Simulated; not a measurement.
# Hg2Sm2Cs2Se6S, r2SCAN: a self-consistent calculation at fixed positions

Program: an electronic-structure code (development build), plane waves with its own PAW datasets. The cell is a crystal's, with a point defect. It was generated, and needn't be a real material.

## Input

Lengths are in Å, energies in eV and positions fractional. Keys for the starting density, mixing and convergence are left out.

```yaml
crystal:
  lattice:
    - [4.35169, -0.002887, 0.003437]
    - [2.181179, -8.023072, -0.016138]
    - [-0.008915, -0.025068, -11.36433]
  atoms:
    - { symbol: Hg, position: [0.507206, 0.106007, 0.732122] }
    - { symbol: Hg, position: [0.595878, 0.890072, 0.236928] }
    - { symbol: Sm, position: [0.036204, 0.977693, 0.005472] }
    - { symbol: Sm, position: [0.00708, 0.986054, 0.496608] }
    - { symbol: Cs, position: [0.737977, 0.517621, 0.757106] }
    - { symbol: Cs, position: [0.26475, 0.488063, 0.248762] }
    - { symbol: Se, position: [0.362762, 0.28067, 0.973658] }
    - { symbol: Se, position: [0.608883, 0.763688, 0.463343] }
    - { symbol: Se, position: [0.591336, 0.774305, 0.061764] }
    - { symbol: Se, position: [0.408618, 0.265003, 0.543434] }
    - { symbol: Se, position: [0.09733, 0.882023, 0.751512] }
    - { symbol: Se, position: [0.938987, 0.121528, 0.255021] }
    - { symbol: S, position: [0.240403, 0.622045, 0.528705] }
kpoints:
  mp_grid: { grid: [4, 3, 2], shift: [0.5, 0.5, 0.5] }
magnetization:
  spin_polarized: false
scf:
  occupations: { method: gaussian, width: 0.0584 }
hamiltonian:
  pseudopotentials: { kind: paw }
  xc: r2scan
basis:
  ecutwfc: 500
```

## Result

- Free energy: -89321.0788 eV per cell, -6870.8522 eV per atom (its zero depends on the PAW datasets)
- Energy extrapolated to zero smearing: -89321.0600 eV per cell
- Valence electrons: 192
- k-points at the start of the run: 12
- Spin: not polarised

Electrons near each atom are the smooth valence density's integral over a sphere (radii in Å: Hg 1.40, Sm 1.40, Cs 1.40, Se 1.40, S 1.32). The spheres may overlap, only waves up to 11 Å⁻¹ are summed, and the values aren't ionic charges.

| Atom | Electrons |
|---|---|
| Hg 1 | 18.56 |
| Hg 2 | 18.80 |
| Sm 3 | 13.64 |
| Sm 4 | 13.66 |
| Cs 5 | 6.70 |
| Cs 6 | 6.70 |
| Se 7 | 14.88 |
| Se 8 | 15.11 |
| Se 9 | 15.46 |
| Se 10 | 15.03 |
| Se 11 | 15.04 |
| Se 12 | 15.01 |
| S 13 | 5.22 |

Long-wave Fourier components of the smooth valence density, as its integral over the cell times exp(-iG·r), in electrons:

| h k l | d, Å | Re | Im |
|---|---|---|---|
| 0 0 1 | 11.364 | -6.36 | -2.48 |
| 0 1 0 | 8.022 | 59.8 | 7.20 |
| 0 1 1 | 6.567 | 17.4 | -4.01 |
| 0 1 -1 | 6.540 | -13.7 | 1.77 |
| 0 0 2 | 5.682 | 3.99 | -13.5 |
| 0 1 2 | 4.646 | -12.3 | -2.44 |
| 0 1 -2 | 4.627 | -15.8 | 7.19 |
| 1 1 0 | 4.201 | -8.98 | 10.9 |
| 1 0 0 | 4.199 | -24.3 | -1.91 |
| 0 2 0 | 4.011 | -10.6 | 14.1 |
| 1 0 -1 | 3.942 | -17.5 | 0.41 |
| 1 1 -1 | 3.941 | 15.0 | -12.7 |
| 1 1 1 | 3.940 | -23.2 | -0.11 |
| 1 0 1 | 3.935 | 20.7 | -4.35 |

This state isn't known to be the ground state.
